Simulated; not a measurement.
# Nd4Cu2P4O2, r2SCAN: a self-consistent calculation at fixed positions

Program: an electronic-structure code (development build), plane waves with its own PAW datasets. The cell is a slab in vacuum. It was generated, and needn't be a real material.

## Input

Lengths are in Å, energies in eV and positions fractional. Keys for the starting density, mixing and convergence are left out.

```yaml
crystal:
  lattice:
    - [4.166629, 0.0, 0.0]
    - [-2.065215, 7.438268, 0.0]
    - [0.0, 0.0, 16.095582]
  atoms:
    - { symbol: Nd, position: [0.560363, 0.854419, 0.419538] }
    - { symbol: Nd, position: [0.065719, 0.991513, 0.245648] }
    - { symbol: Nd, position: [0.396298, 0.574503, 0.209273] }
    - { symbol: Nd, position: [0.188649, 0.24833, 0.418385] }
    - { symbol: Cu, position: [0.415344, 0.690279, 0.037439] }
    - { symbol: Cu, position: [0.696708, 0.262865, 0.147506] }
    - { symbol: P, position: [0.31348, 0.246541, 0.076789] }
    - { symbol: P, position: [0.92939, 0.734416, 0.101159] }
    - { symbol: P, position: [0.90685, 0.520801, 0.348507] }
    - { symbol: P, position: [0.762524, 0.251968, 0.299725] }
    - { symbol: O, position: [0.499629, 0.879081, 0.261112] }
    - { symbol: O, position: [0.195027, 0.971409, 0.385883] }
kpoints:
  mp_grid: { grid: [5, 3, 1], shift: [0.0, 0.5, 0.0] }
magnetization:
  spin_polarized: false
scf:
  occupations: { method: cold, width: 0.0224 }
  lower_state_search: standard
hamiltonian:
  pseudopotentials: { kind: paw }
  xc: r2scan
basis:
  ecutwfc: 500
```

## Result

- Free energy: -46812.7651 eV per cell, -3901.0638 eV per atom (its zero depends on the PAW datasets)
- Energy extrapolated to zero smearing: -46812.7638 eV per cell
- Valence electrons: 126
- k-points at the start of the run: 8
- Spin: not polarised

Electrons near each atom are the smooth valence density's integral over a sphere (radii in Å: Nd 1.40, Cu 1.40, P 1.39, O 0.95). The spheres may overlap, only waves up to 11 Å⁻¹ are summed, and the values aren't ionic charges.

| Atom | Electrons |
|---|---|
| Nd 1 | 11.68 |
| Nd 2 | 11.63 |
| Nd 3 | 11.48 |
| Nd 4 | 11.70 |
| Cu 5 | 18.34 |
| Cu 6 | 18.84 |
| P 7 | 4.61 |
| P 8 | 4.46 |
| P 9 | 4.65 |
| P 10 | 4.86 |
| O 11 | 5.71 |
| O 12 | 5.80 |

Long-wave Fourier components of the smooth valence density, as its integral over the cell times exp(-iG·r), in electrons:

| h k l | d, Å | Re | Im |
|---|---|---|---|
| 0 0 1 | 16.096 | 8.91 | -82.9 |
| 0 0 2 | 8.048 | -5.18 | -5.92 |
| 0 1 0 | 7.438 | 5.99 | 3.42 |
| 0 1 1 | 6.752 | -22.5 | 1.86 |
| 0 1 -1 | 6.752 | -14.0 | 15.1 |
| 0 1 2 | 5.462 | -10.2 | 28.1 |
| 0 1 -2 | 5.462 | -2.04 | -5.28 |
| 0 0 3 | 5.365 | -1.90 | -25.9 |
| 0 1 3 | 4.351 | -0.06 | 24.2 |
| 0 1 -3 | 4.351 | 4.30 | 19.2 |
| 0 0 4 | 4.024 | -3.95 | 11.0 |
| 1 0 0 | 4.015 | -22.2 | -8.28 |
| 1 -1 0 | 4.010 | -4.35 | 17.7 |
| 1 0 1 | 3.895 | -15.7 | 13.8 |

This state isn't known to be the ground state.
